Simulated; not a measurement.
# Sc2Hg2, PBE: a self-consistent calculation at fixed positions

Program: an electronic-structure code (development build), plane waves with its own PAW datasets. The cell is a known structure type with other elements put in, at an estimated volume. It was generated, and needn't be a real material.

## Input

Lengths are in Å, energies in eV and positions fractional. Keys for the starting density, mixing and convergence are left out.

```yaml
crystal:
  lattice:
    - [4.574863, 0.0, 0.0]
    - [0.0, 4.574863, 0.0]
    - [0.0, 0.0, 3.404045]
  atoms:
    - { symbol: Sc, position: [0.0, 0.5, 0.5] }
    - { symbol: Sc, position: [0.5, 0.0, 0.5] }
    - { symbol: Hg, position: [0.0, 0.0, 0.0] }
    - { symbol: Hg, position: [0.5, 0.5, 0.0] }
kpoints:
  mp_grid: { grid: [4, 4, 5], shift: [0.0, 0.0, 0.0] }
magnetization:
  spin_polarized: false
scf:
  occupations: { method: fermi_dirac }
  lower_state_search: "off"
hamiltonian:
  pseudopotentials: { kind: paw }
  xc: pbe
basis:
  ecutwfc: 420
```

## Result

- Free energy: -31899.2270 eV per cell, -7974.8067 eV per atom (its zero depends on the PAW datasets)
- Energy extrapolated to zero smearing: -31899.1487 eV per cell
- Valence electrons: 62
- k-points at the start of the run: 18
- Spin: not polarised

Electrons near each atom are the smooth valence density's integral over a sphere (radii in Å: Sc 1.40, Hg 1.40). The spheres may overlap, only waves up to 11 Å⁻¹ are summed, and the values aren't ionic charges.

| Atom | Electrons |
|---|---|
| Sc 1 | 9.76 |
| Sc 2 | 9.76 |
| Hg 3 | 18.93 |
| Hg 4 | 18.93 |

Long-wave Fourier components of the smooth valence density, as the integral over the cell of the density times exp(-iG·r), in electrons:

| h k l | d, Å | Re | Im |
|---|---|---|---|
| 0 0 1 | 3.404 | 13.5 | 0.00 |
| 1 1 0 | 3.235 | 13.1 | 0.00 |
| 1 -1 0 | 3.235 | 13.1 | 0.00 |
| 1 1 1 | 2.345 | 29.2 | 0.00 |
| 1 1 -1 | 2.345 | 29.2 | 0.00 |
| 1 -1 1 | 2.345 | 29.2 | 0.00 |
| 1 -1 -1 | 2.345 | 29.2 | 0.00 |
| 0 2 0 | 2.287 | 28.3 | 0.00 |
| 2 0 0 | 2.287 | 28.3 | 0.00 |
| 0 2 1 | 1.899 | 6.36 | 0.00 |
| 0 2 -1 | 1.899 | 6.36 | 0.00 |
| 2 0 1 | 1.899 | 6.36 | 0.00 |
| 2 0 -1 | 1.899 | 6.36 | 0.00 |
| 0 0 2 | 1.702 | 17.8 | 0.00 |

This state isn't known to be the ground state.
